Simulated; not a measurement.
# FeMnPd2, a composed functional: a self-consistent calculation at fixed positions

Program: an electronic-structure code (development build), plane waves with its own PAW datasets. The cell is a known structure type with other elements put in, then strained and with its atoms displaced. It was generated, and needn't be a real material.

## Input

Lengths are in Å, energies in eV and positions fractional. Keys for the starting density, mixing and convergence are left out.

```yaml
crystal:
  lattice:
    - [-0.035964, 2.858543, 2.814818]
    - [2.857997, -0.00387, 2.782724]
    - [2.952851, 2.921302, -0.098724]
  atoms:
    - { symbol: Fe, position: [0.527059, 0.507993, 0.566325], spin: 4.0 }
    - { symbol: Mn, position: [0.006185, 0.016261, 0.996687], spin: 4.5 }
    - { symbol: Pd, position: [0.274251, 0.260344, 0.219017], spin: 1.0 }
    - { symbol: Pd, position: [0.690923, 0.863857, 0.703503], spin: 1.0 }
kpoints:
  mp_grid: { grid: [3, 3, 3], shift: [0, 0, 0] }
magnetization:
  spin_polarized: true
scf:
  occupations: { method: fermi_dirac }
hamiltonian:
  pseudopotentials: { kind: paw }
  xc:
    exchange: pbe
    correlation: pbe
    exx: { coeff: 0.211, omega: 0.247 }
basis:
  ecutwfc: 420
```

## Result

The hybrid ran on the mesh above. Its free energy and density were then corrected to a 5×6×5 mesh, by adding the change that a PBE run showed between the two meshes.

- Free energy: -22324.9441 eV per cell, -5581.2360 eV per atom (its zero depends on the PAW datasets)
- Valence electrons: 67
- k-points at the start of the run: 14
- Spin: collinear
- Total spin moment of the cell: about 8.0 μB

Electrons near each atom are the smooth valence density's integral over a sphere (radii in Å: Fe 1.40, Mn 1.40, Pd 1.40). The spheres may overlap, only waves up to 11 Å⁻¹ are summed, and the values aren't ionic charges. The spin moments are the program's own, from other spheres that don't overlap.

| Atom | Electrons | Spin moment, μB |
|---|---|---|
| Fe 1 | 16.50 | 3.07 |
| Mn 2 | 14.99 | 3.77 |
| Pd 3 | 17.99 | 0.30 |
| Pd 4 | 18.17 | 0.36 |

Long-wave Fourier components of the smooth valence density, as its integral over the cell times exp(-iG·r), in electrons:

| h k l | d, Å | Re | Im |
|---|---|---|---|
| 0 0 1 | 3.433 | -1.18 | 4.89 |
| 1 0 0 | 3.335 | -7.38 | 0.91 |
| 0 1 0 | 3.286 | 6.33 | -3.56 |
| 1 1 1 | 3.279 | 0.89 | 5.84 |
| 0 1 1 | 2.921 | -1.54 | -2.68 |
| 1 0 1 | 2.891 | -0.79 | -13.9 |
| 1 1 0 | 2.845 | -0.72 | 2.36 |
| 1 0 -1 | 2.086 | 31.5 | -0.38 |
| 1 1 2 | 2.075 | 27.3 | -5.12 |
| 0 1 -1 | 2.051 | 27.2 | -6.32 |
| 1 -1 0 | 2.035 | 27.2 | 5.50 |
| 2 1 1 | 2.005 | 27.6 | -6.25 |
| 1 2 1 | 1.994 | 26.4 | -12.7 |
| 0 1 2 | 1.791 | -0.90 | 5.13 |

A later search on this cell and these settings reached a state 26 meV per atom lower, so the state above isn't the ground state.
